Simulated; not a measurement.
# B6V4, PBE: a self-consistent calculation at fixed positions

Program: an electronic-structure code (development build), plane waves with its own PAW datasets. The cell is strained, with displaced atoms. It was generated, and needn't be a real material.

## Input

Lengths are in Å, energies in eV and positions fractional. Keys for the starting density, mixing and convergence are left out.

```yaml
crystal:
  lattice:
    - [2.943842, 0.005281, 0.01178]
    - [1.456018, -9.195456, -0.062487]
    - [-0.011488, -0.022142, -2.960674]
  atoms:
    - { symbol: B, position: [0.025162, 0.951101, 0.755056] }
    - { symbol: B, position: [0.951846, 0.043651, 0.26017] }
    - { symbol: V, position: [0.422289, 0.143698, 0.764976] }
    - { symbol: V, position: [0.57613, 0.85577, 0.250979] }
    - { symbol: B, position: [0.101384, 0.765554, 0.752356] }
    - { symbol: B, position: [0.864513, 0.233484, 0.254544] }
    - { symbol: V, position: [0.712697, 0.583225, 0.760266] }
    - { symbol: V, position: [0.27857, 0.407329, 0.254863] }
    - { symbol: B, position: [0.837593, 0.336699, 0.767999] }
    - { symbol: B, position: [0.149371, 0.659158, 0.241998] }
kpoints:
  mp_grid: { grid: [6, 2, 6], shift: [0.0, 0.5, 0.0] }
magnetization:
  spin_polarized: false
scf:
  occupations: { method: gaussian, width: 0.0151 }
  lower_state_search: "off"
hamiltonian:
  pseudopotentials: { kind: paw }
  xc: pbe
basis:
  ecutwfc: 420
```

## Result

- Free energy: -12592.7852 eV per cell, -1259.2785 eV per atom (its zero depends on the PAW datasets)
- Energy extrapolated to zero smearing: -12592.7846 eV per cell
- Valence electrons: 70
- k-points at the start of the run: 36
- Spin: not polarised

Electrons near each atom are the smooth valence density's integral over a sphere (radii in Å: B 1.15, V 1.40). The spheres may overlap, only waves up to 11 Å⁻¹ are summed, and the values aren't ionic charges.

| Atom | Electrons |
|---|---|
| B 1 | 3.64 |
| B 2 | 3.61 |
| V 3 | 13.04 |
| V 4 | 13.06 |
| B 5 | 3.61 |
| B 6 | 3.64 |
| V 7 | 13.01 |
| V 8 | 13.08 |
| B 9 | 3.51 |
| B 10 | 3.43 |

Long-wave Fourier components of the smooth valence density, as the integral over the cell of the density times exp(-iG·r), in electrons:

| h k l | d, Å | Re | Im |
|---|---|---|---|
| 0 1 0 | 9.197 | -2.85 | -0.55 |
| 0 2 0 | 4.599 | 1.98 | 0.60 |
| 0 3 0 | 3.066 | -10.0 | 0.27 |
| 0 0 1 | 2.960 | 1.21 | -0.06 |
| 1 0 0 | 2.908 | -11.7 | 0.33 |
| 1 1 0 | 2.905 | -14.7 | 0.13 |
| 0 1 1 | 2.830 | 3.03 | -0.44 |
| 0 1 -1 | 2.806 | -2.97 | 0.00 |
| 1 -1 0 | 2.657 | 6.02 | -0.13 |
| 1 2 0 | 2.650 | 6.69 | 0.93 |
| 0 2 1 | 2.506 | 23.3 | -0.46 |
| 0 2 -1 | 2.473 | -23.2 | -1.89 |
| 1 -2 0 | 2.302 | -3.44 | 0.31 |
| 0 4 0 | 2.299 | -18.4 | -1.01 |

This state isn't known to be the ground state.
